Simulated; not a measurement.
# Mo10Ge6, PBE: a self-consistent calculation at fixed positions

Program: an electronic-structure code (development build), plane waves with its own PAW datasets. The cell is a known structure type with other elements put in, then strained and with its atoms displaced. It was generated, and needn't be a real material.

## Input

Lengths are in Å, energies in eV and positions fractional. Keys for the starting density, mixing and convergence are left out.

```yaml
crystal:
  lattice:
    - [3.561155, 6.176669, -0.040711]
    - [-3.549678, 6.170042, 0.011059]
    - [-0.036086, -0.011933, 5.107937]
  atoms:
    - { symbol: Mo, position: [0.341001, 0.323454, 0.017812] }
    - { symbol: Mo, position: [0.672547, 0.682178, 0.502753] }
    - { symbol: Mo, position: [0.6921, 0.645699, 0.015817] }
    - { symbol: Mo, position: [0.337188, 0.333174, 0.501625] }
    - { symbol: Mo, position: [0.239844, 0.745347, 0.260262] }
    - { symbol: Mo, position: [0.220539, 0.991463, 0.763256] }
    - { symbol: Mo, position: [0.004833, 0.207602, 0.255883] }
    - { symbol: Mo, position: [0.732848, 0.273823, 0.741263] }
    - { symbol: Mo, position: [0.779808, 0.990304, 0.265562] }
    - { symbol: Mo, position: [0.018757, 0.780868, 0.760786] }
    - { symbol: Ge, position: [0.606862, 0.406048, 0.246215] }
    - { symbol: Ge, position: [0.59689, 0.021109, 0.752802] }
    - { symbol: Ge, position: [0.981887, 0.60275, 0.209322] }
    - { symbol: Ge, position: [0.399761, 0.613872, 0.726774] }
    - { symbol: Ge, position: [0.407353, 0.986573, 0.243529] }
    - { symbol: Ge, position: [0.998741, 0.409108, 0.717666] }
kpoints:
  mp_grid: { grid: [3, 3, 4], shift: [0.0, 0.5, 0.0] }
magnetization:
  spin_polarized: false
scf:
  occupations: { method: fermi_dirac }
  lower_state_search: "off"
hamiltonian:
  pseudopotentials: { kind: paw }
  xc: pbe
basis:
  ecutwfc: 420
```

## Result

- Free energy: -75325.6972 eV per cell, -4707.8561 eV per atom (its zero depends on the PAW datasets)
- Energy extrapolated to zero smearing: -75325.4950 eV per cell
- Valence electrons: 224
- k-points at the start of the run: 19
- Spin: not polarised

Electrons near each atom are the smooth valence density's integral over a sphere (radii in Å: Mo 1.40, Ge 1.40). The spheres may overlap, only waves up to 11 Å⁻¹ are summed, and the values aren't ionic charges.

| Atom | Electrons |
|---|---|
| Mo 1 | 13.24 |
| Mo 2 | 13.37 |
| Mo 3 | 13.48 |
| Mo 4 | 13.27 |
| Mo 5 | 12.94 |
| Mo 6 | 12.85 |
| Mo 7 | 12.78 |
| Mo 8 | 12.96 |
| Mo 9 | 12.85 |
| Mo 10 | 12.87 |
| Ge 11 | 13.94 |
| Ge 12 | 13.80 |
| Ge 13 | 14.14 |
| Ge 14 | 14.10 |
| Ge 15 | 13.82 |
| Ge 16 | 13.79 |

Long-wave Fourier components of the smooth valence density, as its integral over the cell times exp(-iG·r), in electrons:

| h k l | d, Å | Re | Im |
|---|---|---|---|
| 1 1 0 | 6.173 | -6.16 | -0.15 |
| 1 0 0 | 6.166 | -10.5 | 1.91 |
| 0 1 0 | 6.157 | -11.9 | 2.43 |
| 0 0 1 | 5.107 | -1.43 | -2.04 |
| 1 0 -1 | 3.962 | -0.17 | 1.02 |
| 0 1 1 | 3.950 | 1.53 | 0.58 |
| 1 1 -1 | 3.944 | -1.69 | -2.35 |
| 1 1 1 | 3.926 | -3.87 | 4.39 |
| 0 1 -1 | 3.912 | -1.69 | 1.73 |
| 1 0 1 | 3.905 | 4.84 | -0.59 |
| 2 1 0 | 3.565 | -3.83 | -5.64 |
| 1 2 0 | 3.559 | -2.10 | 3.07 |
| 1 -1 0 | 3.555 | -4.83 | -8.20 |
| 2 2 0 | 3.087 | 5.13 | -1.79 |

This state isn't known to be the ground state.
